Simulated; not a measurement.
# F6K2Ir, a composed functional: a self-consistent calculation at fixed positions

Program: an electronic-structure code (development build), plane waves with its own PAW datasets. The cell is a slab in vacuum. It was generated, and needn't be a real material.

## Input

Lengths are in Å, energies in eV and positions fractional. Keys for the starting density, mixing and convergence are left out.

```yaml
crystal:
  lattice:
    - [5.614869, 0.0, 0.0]
    - [-2.766787, -4.904182, 0.0]
    - [0.0, 0.0, 19.50055218]
  atoms:
    - { symbol: F, position: [0.695477, 0.851382, 0.55208855] }
    - { symbol: F, position: [0.181202, 0.319475, 0.56059359] }
    - { symbol: F, position: [0.17812, 0.83798, 0.54456005] }
    - { symbol: F, position: [0.320291, 0.158518, 0.4506262] }
    - { symbol: F, position: [0.858867, 0.190909, 0.45483302] }
    - { symbol: F, position: [0.814701, 0.663058, 0.45663617] }
    - { symbol: K, position: [0.322477, 0.672245, 0.43588509] }
    - { symbol: K, position: [0.697885, 0.333243, 0.56411491] }
    - { symbol: Ir, position: [0.001457, 0.021255, 0.51061847] }
kpoints:
  mp_grid: { grid: [4, 4, 1], shift: [0.5, 0.5, 0.0] }
magnetization:
  spin_polarized: false
scf:
  occupations: { method: fermi_dirac }
  lower_state_search: "off"
hamiltonian:
  pseudopotentials: { kind: paw }
  xc: { exchange: r2scan, correlation: pbe }
efield:
  axis: 3
  dipole_correction: true
basis:
  ecutwfc: 500
```

## Result

- Free energy: -19892.1539 eV per cell, -2210.2393 eV per atom (its zero depends on the PAW datasets)
- Energy extrapolated to zero smearing: -19892.0338 eV per cell
- Valence electrons: 77
- k-points at the start of the run: 8
- Spin: not polarised

Electrons near each atom are the smooth valence density's integral over a sphere (radii in Å: F 0.96, K 1.40, Ir 1.40). The spheres may overlap, only waves up to 11 Å⁻¹ are summed, and the values aren't ionic charges.

| Atom | Electrons |
|---|---|
| F 1 | 6.96 |
| F 2 | 6.89 |
| F 3 | 6.83 |
| F 4 | 6.77 |
| F 5 | 6.82 |
| F 6 | 6.75 |
| K 7 | 7.83 |
| K 8 | 7.84 |
| Ir 9 | 17.68 |

Long-wave Fourier components of the smooth valence density, as the integral over the cell of the density times exp(-iG·r), in electrons:

| h k l | d, Å | Re | Im |
|---|---|---|---|
| 0 0 1 | 19.501 | -72.8 | 1.87 |
| 0 0 2 | 9.750 | 61.0 | -3.35 |
| 0 0 3 | 6.500 | -44.0 | 4.16 |
| 0 1 0 | 4.904 | 13.6 | -2.75 |
| 1 0 0 | 4.890 | 15.4 | -0.30 |
| 0 0 4 | 4.875 | 24.9 | -4.19 |
| 1 -1 0 | 4.856 | 12.9 | 1.62 |
| 0 1 1 | 4.756 | -11.8 | 3.62 |
| 0 1 -1 | 4.756 | -15.5 | 1.38 |
| 1 0 1 | 4.743 | -17.0 | 1.42 |
| 1 0 -1 | 4.743 | -13.5 | -1.14 |
| 1 -1 1 | 4.712 | -12.5 | -0.15 |
| 1 -1 -1 | 4.712 | -13.3 | -2.60 |
| 0 1 2 | 4.381 | 10.8 | -4.02 |

This state isn't known to be the ground state.
